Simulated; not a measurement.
# Te2Na4O, r2SCAN: a self-consistent calculation at fixed positions

Program: an electronic-structure code (development build), plane waves with its own PAW datasets. The cell is a known structure type with other elements put in, at an estimated volume. It was generated, and needn't be a real material.

## Input

Lengths are in Å, energies in eV and positions fractional. Keys for the starting density, mixing and convergence are left out.

```yaml
crystal:
  lattice:
    - [0.0, 4.560512, 0.0]
    - [4.560512, 0.0, 0.0]
    - [2.280256, 2.280256, -7.810499]
  atoms:
    - { symbol: Te, position: [0.357, 0.357, 0.286] }
    - { symbol: Te, position: [0.643, 0.643, 0.714] }
    - { symbol: Na, position: [0.155, 0.155, 0.69] }
    - { symbol: Na, position: [0.845, 0.845, 0.31] }
    - { symbol: Na, position: [0.5, 0.0, 0.0] }
    - { symbol: Na, position: [0.0, 0.5, 0.0] }
    - { symbol: O, position: [0.0, 0.0, 0.0] }
kpoints:
  mp_grid: { grid: [4, 4, 3], shift: [0.0, 0.0, 0.5] }
magnetization:
  spin_polarized: false
scf:
  occupations: { method: cold, width: 0.0166 }
  lower_state_search: "off"
hamiltonian:
  pseudopotentials: { kind: paw }
  xc: r2scan
basis:
  ecutwfc: 500
```

## Result

- Free energy: -20516.2976 eV per cell, -2930.8997 eV per atom (its zero depends on the PAW datasets)
- Energy extrapolated to zero smearing: -20516.2975 eV per cell
- Valence electrons: 74
- k-points at the start of the run: 17
- Spin: not polarised

Electrons near each atom are the smooth valence density's integral over a sphere (radii in Å: Te 1.40, Na 1.40, O 0.95). The spheres may overlap, only waves up to 11 Å⁻¹ are summed, and the values aren't ionic charges.

| Atom | Electrons |
|---|---|
| Te 1 | 14.09 |
| Te 2 | 14.09 |
| Na 3 | 8.28 |
| Na 4 | 8.28 |
| Na 5 | 8.44 |
| Na 6 | 8.44 |
| O 7 | 5.55 |

Long-wave Fourier components of the smooth valence density, as its integral over the cell times exp(-iG·r), in electrons:

| h k l | d, Å | Re | Im |
|---|---|---|---|
| 0 0 1 | 7.811 | 10.0 | 0.00 |
| 0 1 0 | 4.378 | -1.23 | 0.00 |
| 0 1 1 | 4.378 | -1.23 | 0.00 |
| 1 0 0 | 4.378 | -1.23 | 0.00 |
| 1 0 1 | 4.378 | -1.23 | 0.00 |
| 0 0 2 | 3.905 | -11.2 | 0.00 |
| 0 1 2 | 3.431 | 10.2 | 0.00 |
| 0 1 -1 | 3.431 | 10.2 | 0.00 |
| 1 0 2 | 3.431 | 10.2 | 0.00 |
| 1 0 -1 | 3.431 | 10.2 | 0.00 |
| 1 1 1 | 3.225 | 24.7 | 0.00 |
| 1 -1 0 | 3.225 | 24.7 | 0.00 |
| 1 1 0 | 2.981 | -17.8 | 0.00 |
| 1 1 2 | 2.981 | -17.8 | 0.00 |

This state isn't known to be the ground state.
